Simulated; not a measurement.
# O6Ti2B2, PBE +U: a self-consistent calculation at fixed positions

Program: an electronic-structure code (development build), plane waves with its own PAW datasets. The cell matches entry 8103469 of the Crystallography Open Database, at 0.965 times its volume per atom.

## Input

Lengths are in Å, energies in eV and positions fractional. Keys for the starting density, mixing and convergence are left out.

```yaml
crystal:
  lattice:
    - [2.30841696, 1.33276828, 4.92397398]
    - [-2.30841696, 1.33276828, 4.92397398]
    - [0.0, -2.66552669, 4.92397398]
  atoms:
    - { symbol: O, position: [0.95163, 0.25, 0.54837] }
    - { symbol: O, position: [0.54837, 0.95163, 0.25] }
    - { symbol: O, position: [0.25, 0.54837, 0.95163] }
    - { symbol: O, position: [0.04837, 0.75, 0.45163] }
    - { symbol: O, position: [0.45163, 0.04837, 0.75] }
    - { symbol: O, position: [0.75, 0.45163, 0.04837] }
    - { symbol: Ti, position: [0.0, 0.0, 0.0], spin: 1.0 }
    - { symbol: Ti, position: [0.5, 0.5, 0.5], spin: 1.0 }
    - { symbol: B, position: [0.25, 0.25, 0.25] }
    - { symbol: B, position: [0.75, 0.75, 0.75] }
kpoints:
  mp_grid: { grid: [5, 5, 5], shift: [0.5, 0.5, 0.5] }
magnetization:
  spin_polarized: true
scf:
  occupations: { method: fermi_dirac }
hamiltonian:
  pseudopotentials: { kind: paw }
  xc: pbe
  hubbard:
    projectors: all-electron-ortho-atomic
    sites: [{ species: Ti, l: d, u: 7.31, j: 0.72 }]
basis:
  ecutwfc: 420
```

## Result

- Free energy: -8719.7115 eV per cell, -871.9711 eV per atom (its zero depends on the PAW datasets)
- Energy extrapolated to zero smearing: -8719.7115 eV per cell
- Valence electrons: 66
- k-points at the start of the run: 63 (the crystal's symmetry wasn't imposed)
- Spin: collinear
- Total spin moment of the cell: about 2.0 μB

Electrons near each atom are the smooth valence density's integral over a sphere (radii in Å: O 0.95, Ti 1.40, B 1.15). The spheres may overlap, only waves up to 11 Å⁻¹ are summed, and the values aren't ionic charges. The spin moments are the program's own, from other spheres that don't overlap.

| Atom | Electrons | Spin moment, μB |
|---|---|---|
| O 1 | 5.97 | 0.00 |
| O 2 | 5.97 | 0.00 |
| O 3 | 5.97 | 0.00 |
| O 4 | 5.97 | 0.00 |
| O 5 | 5.97 | 0.00 |
| O 6 | 5.97 | 0.00 |
| Ti 7 | 11.33 | 0.73 |
| Ti 8 | 11.33 | 0.73 |
| B 9 | 5.35 | 0.00 |
| B 10 | 5.35 | 0.00 |

Long-wave Fourier components of the smooth valence density, as its integral over the cell times exp(-iG·r), in electrons:

| h k l | d, Å | Re | Im |
|---|---|---|---|
| 1 0 0 | 3.859 | -0.04 | 0.00 |
| 0 0 1 | 3.859 | 0.04 | 0.00 |
| 1 1 0 | 3.516 | 9.09 | 0.00 |
| 0 1 1 | 3.516 | 9.09 | 0.00 |
| 1 0 1 | 3.516 | 9.01 | 0.00 |
| 1 2 1 | 2.713 | 18.6 | 0.00 |
| 2 1 1 | 2.713 | 18.6 | 0.00 |
| 1 1 2 | 2.713 | 18.6 | 0.00 |
| 2 2 2 | 2.462 | -13.0 | 0.00 |
| 2 2 1 | 2.376 | -0.19 | 0.00 |
| 1 2 2 | 2.376 | 0.19 | 0.00 |
| 1 -1 0 | 2.308 | 2.22 | 0.00 |
| 0 1 -1 | 2.308 | 2.22 | 0.00 |
| 1 0 -1 | 2.308 | 2.29 | 0.00 |

This state isn't known to be the ground state.
